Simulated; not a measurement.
# Gd2NiO5Cs, r2SCAN: a self-consistent calculation at fixed positions

Program: an electronic-structure code (development build), plane waves with its own PAW datasets. The cell is a known structure type with other elements put in, at an estimated volume. It was generated, and needn't be a real material.

## Input

Lengths are in Å, energies in eV and positions fractional. Keys for the starting density, mixing and convergence are left out.

```yaml
crystal:
  lattice:
    - [0.0, 6.058744, 0.0]
    - [3.929862, 0.0, 0.0]
    - [1.964931, 3.029372, -5.965561]
  atoms:
    - { symbol: Gd, position: [0.2028, 0.2028, 0.5944] }
    - { symbol: Gd, position: [0.7972, 0.7972, 0.4056] }
    - { symbol: Ni, position: [0.0, 0.5, 0.0] }
    - { symbol: O, position: [0.3876, 0.6469, 0.7062] }
    - { symbol: O, position: [0.9062, 0.6469, 0.7062] }
    - { symbol: O, position: [0.6124, 0.3531, 0.2938] }
    - { symbol: O, position: [0.0938, 0.3531, 0.2938] }
    - { symbol: O, position: [0.0, 0.0, 0.0] }
    - { symbol: Cs, position: [0.5, 0.0, 0.0] }
kpoints:
  mp_grid: { grid: [4, 5, 3], shift: [0.0, 0.0, 0.5] }
magnetization:
  spin_polarized: false
scf:
  occupations: { method: fermi_dirac }
hamiltonian:
  pseudopotentials: { kind: paw }
  xc: r2scan
basis:
  ecutwfc: 500
```

## Result

- Free energy: -33057.6781 eV per cell, -3673.0753 eV per atom (its zero depends on the PAW datasets)
- Energy extrapolated to zero smearing: -33057.4988 eV per cell
- Valence electrons: 93
- k-points at the start of the run: 31 (the crystal's symmetry wasn't imposed)
- Spin: not polarised

Electrons near each atom are the smooth valence density's integral over a sphere (radii in Å: Gd 1.40, Ni 1.38, O 0.95, Cs 1.40). The spheres may overlap, only waves up to 11 Å⁻¹ are summed, and the values aren't ionic charges.

| Atom | Electrons |
|---|---|
| Gd 1 | 15.69 |
| Gd 2 | 15.69 |
| Ni 3 | 17.45 |
| O 4 | 5.58 |
| O 5 | 5.58 |
| O 6 | 5.58 |
| O 7 | 5.58 |
| O 8 | 5.68 |
| Cs 9 | 6.77 |

Long-wave Fourier components of the smooth valence density, as its integral over the cell times exp(-iG·r), in electrons:

| h k l | d, Å | Re | Im |
|---|---|---|---|
| 0 0 1 | 5.966 | -2.46 | 0.00 |
| 1 0 0 | 5.402 | 24.8 | 0.00 |
| 1 0 1 | 5.402 | 24.8 | 0.00 |
| 0 1 0 | 3.733 | -10.4 | 0.00 |
| 0 1 1 | 3.733 | -10.4 | 0.00 |
| 1 0 2 | 3.325 | -3.56 | 0.00 |
| 1 0 -1 | 3.325 | -3.56 | 0.00 |
| 1 1 1 | 3.297 | 8.70 | 0.01 |
| 1 -1 0 | 3.297 | 8.70 | -0.01 |
| 2 0 1 | 3.029 | 23.9 | 0.00 |
| 0 0 2 | 2.983 | 13.2 | 0.00 |
| 1 1 0 | 2.886 | -28.0 | -0.01 |
| 1 1 2 | 2.886 | -28.0 | -0.01 |
| 1 -1 1 | 2.886 | -28.0 | 0.01 |

This state isn't known to be the ground state.
